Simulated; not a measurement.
# B3SrCa4N6, r2SCAN: a self-consistent calculation at fixed positions

Program: an electronic-structure code (development build), plane waves with its own PAW datasets. The cell is a known structure type with other elements put in, at an estimated volume. It was generated, and needn't be a real material.

## Input

Lengths are in Å, energies in eV and positions fractional. Keys for the starting density, mixing and convergence are left out.

```yaml
crystal:
  lattice:
    - [-3.713337, 3.713337, 3.713337]
    - [3.713337, -3.713337, 3.713337]
    - [3.713337, 3.713337, -3.713337]
  atoms:
    - { symbol: B, position: [0.0, 0.5, 0.5] }
    - { symbol: B, position: [0.5, 0.0, 0.5] }
    - { symbol: B, position: [0.5, 0.5, 0.0] }
    - { symbol: Sr, position: [0.0, 0.0, 0.0] }
    - { symbol: Ca, position: [0.5, 0.5, 0.5] }
    - { symbol: Ca, position: [0.5, 0.0, 0.0] }
    - { symbol: Ca, position: [0.0, 0.0, 0.5] }
    - { symbol: Ca, position: [0.0, 0.5, 0.0] }
    - { symbol: "N", position: [0.0, 0.313, 0.313] }
    - { symbol: "N", position: [0.313, 0.0, 0.313] }
    - { symbol: "N", position: [0.0, 0.687, 0.687] }
    - { symbol: "N", position: [0.687, 0.0, 0.687] }
    - { symbol: "N", position: [0.313, 0.313, 0.0] }
    - { symbol: "N", position: [0.687, 0.687, 0.0] }
kpoints:
  mp_grid: { grid: [4, 4, 4], shift: [0.5, 0.5, 0.5] }
magnetization:
  spin_polarized: false
scf:
  occupations: { method: fermi_dirac, width: 0.137 }
  lower_state_search: "off"
hamiltonian:
  pseudopotentials: { kind: paw }
  xc: r2scan
basis:
  ecutwfc: 500
```

## Result

- Free energy: -13636.0533 eV per cell, -974.0038 eV per atom (its zero depends on the PAW datasets)
- Energy extrapolated to zero smearing: -13635.9338 eV per cell
- Valence electrons: 89
- k-points at the start of the run: 6
- Spin: not polarised

Electrons near each atom are the smooth valence density's integral over a sphere (radii in Å: B 1.15, Sr 1.40, Ca 1.40, N 1.02). The spheres may overlap, only waves up to 11 Å⁻¹ are summed, and the values aren't ionic charges.

| Atom | Electrons |
|---|---|
| B 1 | 4.07 |
| B 2 | 4.07 |
| B 3 | 4.07 |
| Sr 4 | 8.60 |
| Ca 5 | 8.42 |
| Ca 6 | 8.42 |
| Ca 7 | 8.42 |
| Ca 8 | 8.42 |
| N 9 | 5.08 |
| N 10 | 5.08 |
| N 11 | 5.08 |
| N 12 | 5.08 |
| N 13 | 5.08 |
| N 14 | 5.08 |

Long-wave Fourier components of the smooth valence density, as its integral over the cell times exp(-iG·r), in electrons:

| h k l | d, Å | Re | Im |
|---|---|---|---|
| 0 0 1 | 5.252 | 7.46 | 0.00 |
| 0 1 0 | 5.252 | 7.46 | 0.00 |
| 0 1 -1 | 5.252 | 7.46 | 0.00 |
| 1 0 0 | 5.252 | 7.46 | 0.00 |
| 1 0 -1 | 5.252 | 7.46 | 0.00 |
| 1 -1 0 | 5.252 | 7.46 | 0.00 |
| 1 1 -1 | 3.713 | -4.75 | 0.00 |
| 1 -1 1 | 3.713 | -4.75 | 0.00 |
| 1 -1 -1 | 3.713 | -4.75 | 0.00 |
| 0 1 1 | 3.032 | -7.06 | 0.00 |
| 0 1 -2 | 3.032 | -7.06 | 0.00 |
| 0 2 -1 | 3.032 | -7.06 | 0.00 |
| 1 0 1 | 3.032 | -7.06 | 0.00 |
| 1 0 -2 | 3.032 | -7.06 | 0.00 |

This state isn't known to be the ground state.
